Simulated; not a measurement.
# BrNC7H4, r2SCAN: a self-consistent calculation at fixed positions

Program: an electronic-structure code (development build), plane waves with its own PAW datasets. The cell comes from a database entry, at a slightly scaled volume.

## Input

Lengths are in Å, energies in eV and positions fractional. Keys for the starting density, mixing and convergence are left out.

```yaml
crystal:
  lattice:
    - [4.779301, 4.289761, 0.0]
    - [4.779301, -4.289761, 0.0]
    - [0.022517, 0.0, -4.148468]
  atoms:
    - { symbol: Br, position: [0.26089, 0.26089, 0.99409] }
    - { symbol: "N", position: [0.5916, 0.5916, 0.19] }
    - { symbol: C, position: [0.0819, 0.0819, 0.793] }
    - { symbol: C, position: [0.1609, 0.8791, 0.716] }
    - { symbol: C, position: [0.8791, 0.1609, 0.716] }
    - { symbol: H, position: [0.318539, 0.820523, 0.780262] }
    - { symbol: H, position: [0.820523, 0.318539, 0.780262] }
    - { symbol: C, position: [0.035, 0.753, 0.554] }
    - { symbol: C, position: [0.753, 0.035, 0.554] }
    - { symbol: H, position: [0.09468, 0.595616, 0.490026] }
    - { symbol: H, position: [0.595616, 0.09468, 0.490026] }
    - { symbol: C, position: [0.8303, 0.8303, 0.475] }
    - { symbol: C, position: [0.6969, 0.6969, 0.313] }
kpoints:
  mp_grid: { grid: [3, 3, 4], shift: [0.0, 0.0, 0.5] }
magnetization:
  spin_polarized: false
scf:
  occupations: { method: gaussian, width: 0.017 }
  lower_state_search: "off"
hamiltonian:
  pseudopotentials: { kind: paw }
  xc: r2scan
basis:
  ecutwfc: 500
```

## Result

- Free energy: -5001.7929 eV per cell, -384.7533 eV per atom (its zero depends on the PAW datasets)
- Energy extrapolated to zero smearing: -5001.7929 eV per cell
- Valence electrons: 44
- k-points at the start of the run: 12
- Spin: not polarised

Electrons near each atom are the smooth valence density's integral over a sphere (radii in Å: Br 1.40, N 1.02, C 1.06, H 0.66). The spheres may overlap, only waves up to 11 Å⁻¹ are summed, and the values aren't ionic charges.

| Atom | Electrons |
|---|---|
| Br 1 | 6.21 |
| N 2 | 5.34 |
| C 3 | 4.56 |
| C 4 | 4.76 |
| C 5 | 4.76 |
| H 6 | 0.89 |
| H 7 | 0.89 |
| C 8 | 4.72 |
| C 9 | 4.72 |
| H 10 | 0.89 |
| H 11 | 0.89 |
| C 12 | 4.82 |
| C 13 | 5.02 |

Long-wave Fourier components of the smooth valence density, as its integral over the cell times exp(-iG·r), in electrons:

| h k l | d, Å | Re | Im |
|---|---|---|---|
| 0 1 0 | 6.385 | 7.26 | 3.59 |
| 1 0 0 | 6.385 | 7.26 | 3.59 |
| 1 1 0 | 4.779 | 2.68 | -0.29 |
| 1 -1 0 | 4.290 | 12.1 | 0.00 |
| 0 0 1 | 4.149 | -5.46 | 5.27 |
| 1 0 1 | 3.484 | 0.58 | 1.61 |
| 0 1 1 | 3.484 | 0.58 | 1.61 |
| 1 0 -1 | 3.473 | -10.5 | -17.9 |
| 0 1 -1 | 3.473 | -10.5 | -17.9 |
| 0 2 0 | 3.192 | -5.13 | -5.25 |
| 2 0 0 | 3.192 | -5.13 | -5.25 |
| 1 1 1 | 3.141 | -3.22 | -0.87 |
| 1 1 -1 | 3.124 | -0.17 | -15.7 |
| 2 1 0 | 2.987 | 2.22 | 4.17 |

This state isn't known to be the ground state.
